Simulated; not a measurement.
# Nd2V4, r2SCAN: a self-consistent calculation at fixed positions

Program: an electronic-structure code (development build), plane waves with its own PAW datasets. The cell is a known structure type with other elements put in, at an estimated volume. It was generated, and needn't be a real material.

## Input

Lengths are in Å, energies in eV and positions fractional. Keys for the starting density, mixing and convergence are left out.

```yaml
crystal:
  lattice:
    - [0.0, 3.889604, 3.889604]
    - [3.889604, 0.0, 3.889604]
    - [3.889604, 3.889604, 0.0]
  atoms:
    - { symbol: Nd, position: [0.0, 0.0, 0.0] }
    - { symbol: Nd, position: [0.25, 0.25, 0.25] }
    - { symbol: V, position: [0.625, 0.625, 0.625] }
    - { symbol: V, position: [0.125, 0.625, 0.625] }
    - { symbol: V, position: [0.625, 0.625, 0.125] }
    - { symbol: V, position: [0.625, 0.125, 0.625] }
kpoints:
  mp_grid: { grid: [4, 4, 4], shift: [0.0, 0.0, 0.0] }
magnetization:
  spin_polarized: false
scf:
  occupations: { method: fermi_dirac }
  lower_state_search: "off"
hamiltonian:
  pseudopotentials: { kind: paw }
  xc: r2scan
basis:
  ecutwfc: 500
```

## Result

- Free energy: -26350.8514 eV per cell, -4391.8086 eV per atom (its zero depends on the PAW datasets)
- Energy extrapolated to zero smearing: -26350.4867 eV per cell
- Valence electrons: 80
- k-points at the start of the run: 8
- Spin: not polarised

Electrons near each atom are the smooth valence density's integral over a sphere (radii in Å: Nd 1.40, V 1.40). The spheres may overlap, only waves up to 11 Å⁻¹ are summed, and the values aren't ionic charges.

| Atom | Electrons |
|---|---|
| Nd 1 | 11.66 |
| Nd 2 | 11.66 |
| V 3 | 12.12 |
| V 4 | 12.12 |
| V 5 | 12.12 |
| V 6 | 12.12 |

Long-wave Fourier components of the smooth valence density, as its integral over the cell times exp(-iG·r), in electrons:

| h k l | d, Å | Re | Im |
|---|---|---|---|
| 0 1 0 | 4.491 | -5.18 | 5.18 |
| 1 0 0 | 4.491 | -5.18 | 5.18 |
| 1 1 1 | 4.491 | -5.18 | -5.18 |
| 0 0 1 | 4.491 | -5.18 | 5.18 |
| 0 1 -1 | 2.750 | 11.6 | 0.00 |
| 1 0 -1 | 2.750 | 11.6 | 0.00 |
| 1 1 2 | 2.750 | 11.6 | 0.00 |
| 1 2 1 | 2.750 | 11.6 | 0.00 |
| 1 -1 0 | 2.750 | 11.6 | 0.00 |
| 2 1 1 | 2.750 | 11.6 | 0.00 |
| 0 1 2 | 2.345 | 13.8 | 13.8 |
| 0 2 1 | 2.345 | 13.8 | 13.8 |
| 1 0 2 | 2.345 | 13.8 | 13.8 |
| 1 2 2 | 2.345 | 13.8 | -13.8 |

A later search on this cell and these settings reached a state 3.1 meV per atom lower, so the state above isn't the ground state.
